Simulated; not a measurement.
# Ga2Gd, PBE: a self-consistent calculation at fixed positions

Program: an electronic-structure code (development build), plane waves with its own PAW datasets. The cell is a known structure type with other elements put in, at an estimated volume. It was generated, and needn't be a real material.

## Input

Lengths are in Å, energies in eV and positions fractional. Keys for the starting density, mixing and convergence are left out.

```yaml
crystal:
  lattice:
    - [2.124559, 3.679843, 0.0]
    - [-2.124559, 3.679843, 0.0]
    - [0.0, 0.0, 4.420255]
  atoms:
    - { symbol: Ga, position: [0.3333, 0.3334, 0.5] }
    - { symbol: Ga, position: [0.6666, 0.6667, 0.5] }
    - { symbol: Gd, position: [0.0, 0.0, 0.0] }
kpoints:
  mp_grid: { grid: [5, 5, 4], shift: [0.0, 0.0, 0.0] }
magnetization:
  spin_polarized: false
scf:
  occupations: { method: fermi_dirac }
  lower_state_search: "off"
hamiltonian:
  pseudopotentials: { kind: paw }
  xc: pbe
basis:
  ecutwfc: 420
```

## Result

- Free energy: -16893.0074 eV per cell, -5631.0025 eV per atom (its zero depends on the PAW datasets)
- Energy extrapolated to zero smearing: -16892.5564 eV per cell
- Valence electrons: 44
- k-points at the start of the run: 27
- Spin: not polarised

Electrons near each atom are the smooth valence density's integral over a sphere (radii in Å: Ga 1.40, Gd 1.40). The spheres may overlap, only waves up to 11 Å⁻¹ are summed, and the values aren't ionic charges.

| Atom | Electrons |
|---|---|
| Ga 1 | 12.19 |
| Ga 2 | 12.19 |
| Gd 3 | 15.75 |

Long-wave Fourier components of the smooth valence density, as its integral over the cell times exp(-iG·r), in electrons:

| h k l | d, Å | Re | Im |
|---|---|---|---|
| 0 0 1 | 4.420 | -8.00 | 0.00 |
| 0 1 0 | 3.680 | 2.11 | 0.00 |
| 1 0 0 | 3.680 | 2.11 | 0.00 |
| 1 1 0 | 3.680 | 2.12 | 0.00 |
| 0 1 1 | 2.828 | 18.8 | 0.00 |
| 0 1 -1 | 2.828 | 18.8 | 0.00 |
| 1 0 1 | 2.828 | 18.8 | 0.00 |
| 1 0 -1 | 2.828 | 18.8 | 0.00 |
| 1 1 1 | 2.828 | 18.8 | 0.00 |
| 1 1 -1 | 2.828 | 18.8 | 0.00 |
| 0 0 2 | 2.210 | 22.5 | 0.00 |
| 1 -1 0 | 2.125 | 21.7 | 0.01 |
| 1 2 0 | 2.125 | 21.7 | 0.00 |
| 2 1 0 | 2.125 | 21.7 | 0.00 |

This state isn't known to be the ground state.
